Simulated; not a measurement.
# ThCl6Cs2, PBEsol: a self-consistent calculation at fixed positions

Program: an electronic-structure code (development build), plane waves with its own PAW datasets. The cell matches entry 2310668 of the Crystallography Open Database, at 0.994 times its volume per atom.

## Input

Lengths are in Å, energies in eV and positions fractional. Keys for the starting density, mixing and convergence are left out.

```yaml
crystal:
  lattice:
    - [7.599251, 0.0, 0.0]
    - [-3.799626, 6.581147, 0.0]
    - [0.0, 0.0, 6.026304]
  atoms:
    - { symbol: Th, position: [0.0, 0.0, 0.0] }
    - { symbol: Cl, position: [0.178, 0.822, 0.256] }
    - { symbol: Cl, position: [0.178, 0.356, 0.256] }
    - { symbol: Cl, position: [0.644, 0.822, 0.256] }
    - { symbol: Cl, position: [0.822, 0.178, 0.744] }
    - { symbol: Cl, position: [0.356, 0.178, 0.744] }
    - { symbol: Cl, position: [0.822, 0.644, 0.744] }
    - { symbol: Cs, position: [0.3333, 0.6667, 0.75] }
    - { symbol: Cs, position: [0.6667, 0.3333, 0.25] }
kpoints:
  mp_grid: { grid: [3, 3, 3], shift: [0.0, 0.0, 0.0] }
magnetization:
  spin_polarized: false
scf:
  occupations: { method: fermi_dirac, width: 0.0446 }
  lower_state_search: "off"
hamiltonian:
  pseudopotentials: { kind: paw }
  xc: pbesol
basis:
  ecutwfc: 420
```

## Result

- Free energy: -30611.4150 eV per cell, -3401.2683 eV per atom (its zero depends on the PAW datasets)
- Energy extrapolated to zero smearing: -30611.4150 eV per cell
- Valence electrons: 72
- k-points at the start of the run: 10
- Spin: not polarised

Electrons near each atom are the smooth valence density's integral over a sphere (radii in Å: Th 1.40, Cl 1.28, Cs 1.40). The spheres may overlap, only waves up to 11 Å⁻¹ are summed, and the values aren't ionic charges.

| Atom | Electrons |
|---|---|
| Th 1 | 8.39 |
| Cl 2 | 6.18 |
| Cl 3 | 6.18 |
| Cl 4 | 6.18 |
| Cl 5 | 6.18 |
| Cl 6 | 6.18 |
| Cl 7 | 6.18 |
| Cs 8 | 6.67 |
| Cs 9 | 6.67 |

Long-wave Fourier components of the smooth valence density, as its integral over the cell times exp(-iG·r), in electrons:

| h k l | d, Å | Re | Im |
|---|---|---|---|
| 0 1 0 | 6.581 | 5.25 | 0.00 |
| 1 0 0 | 6.581 | 5.25 | 0.00 |
| 1 -1 0 | 6.581 | 5.24 | 0.00 |
| 0 0 1 | 6.026 | 7.18 | 0.00 |
| 0 1 1 | 4.444 | 7.94 | 0.00 |
| 0 1 -1 | 4.444 | 5.04 | 0.00 |
| 1 0 1 | 4.444 | 5.04 | 0.00 |
| 1 0 -1 | 4.444 | 7.94 | 0.00 |
| 1 -1 1 | 4.444 | 7.95 | 0.00 |
| 1 -1 -1 | 4.444 | 5.04 | 0.00 |
| 1 1 0 | 3.800 | 5.44 | 0.00 |
| 1 -2 0 | 3.800 | 5.44 | 0.00 |
| 2 -1 0 | 3.800 | 5.44 | 0.00 |
| 0 2 0 | 3.291 | -10.8 | 0.00 |

This state isn't known to be the ground state.
